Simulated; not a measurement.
# MnO2H2, a composed functional: a self-consistent calculation at fixed positions

Program: an electronic-structure code (development build), plane waves with its own PAW datasets. The cell matches entry 1548809 of the Crystallography Open Database, at 0.987 times its volume per atom.

## Input

Lengths are in Å, energies in eV and positions fractional. Keys for the starting density, mixing and convergence are left out.

```yaml
crystal:
  lattice:
    - [3.23629941, 0.0, 0.0]
    - [-1.6181497, 2.80271495, 0.0]
    - [0.0, 0.0, 4.46111426]
  atoms:
    - { symbol: Mn, position: [0.0, 0.0, 0.0], spin: 4.5 }
    - { symbol: O, position: [0.3333, 0.6667, 0.226] }
    - { symbol: O, position: [0.6667, 0.3333, 0.774] }
    - { symbol: H, position: [0.3333, 0.6667, 0.446] }
    - { symbol: H, position: [0.6667, 0.3333, 0.554] }
kpoints:
  mp_grid: { grid: [6, 6, 4], shift: [0, 0, 0] }
magnetization:
  spin_polarized: true
scf:
  occupations: { method: fermi_dirac }
hamiltonian:
  pseudopotentials: { kind: paw }
  xc:
    exchange: pbe
    correlation: pbe
    exx: [{ coeff: 0.342, omega: 0.873 }, { coeff: 0.106 }]
basis:
  ecutwfc: 420
```

## Result

- Free energy: -5065.7193 eV per cell, -1013.1439 eV per atom (its zero depends on the PAW datasets)
- Energy extrapolated to zero smearing: -5065.7193 eV per cell
- Valence electrons: 29
- k-points at the start of the run: 47
- Spin: collinear
- Total spin moment of the cell: about 5.0 μB

Electrons near each atom are the smooth valence density's integral over a sphere (radii in Å: Mn 1.40, O 0.95, H 0.66). The spheres may overlap, only waves up to 11 Å⁻¹ are summed, and the values aren't ionic charges. The spin moments are the program's own, from other spheres that don't overlap.

| Atom | Electrons | Spin moment, μB |
|---|---|---|
| Mn 1 | 14.37 | 4.23 |
| O 2 | 5.92 | 0.04 |
| O 3 | 5.92 | 0.04 |
| H 4 | 1.03 | 0.00 |
| H 5 | 1.03 | 0.00 |

Long-wave Fourier components of the smooth valence density, as its integral over the cell times exp(-iG·r), in electrons:

| h k l | d, Å | Re | Im |
|---|---|---|---|
| 0 0 1 | 4.461 | 12.6 | 0.00 |
| 1 -1 0 | 2.803 | 5.14 | 0.00 |
| 1 0 0 | 2.803 | 5.15 | 0.00 |
| 0 1 0 | 2.803 | 5.15 | 0.00 |
| 1 -1 1 | 2.373 | 15.4 | 0.00 |
| 1 -1 -1 | 2.373 | 2.02 | 0.00 |
| 1 0 1 | 2.373 | 2.02 | 0.00 |
| 1 0 -1 | 2.373 | 15.4 | 0.00 |
| 0 1 1 | 2.373 | 15.4 | 0.00 |
| 0 1 -1 | 2.373 | 2.02 | 0.00 |
| 0 0 2 | 2.231 | 2.18 | 0.00 |
| 1 -1 2 | 1.745 | 9.71 | 0.00 |
| 1 -1 -2 | 1.745 | 7.84 | 0.00 |
| 0 1 2 | 1.745 | 9.71 | 0.00 |

This state isn't known to be the ground state.
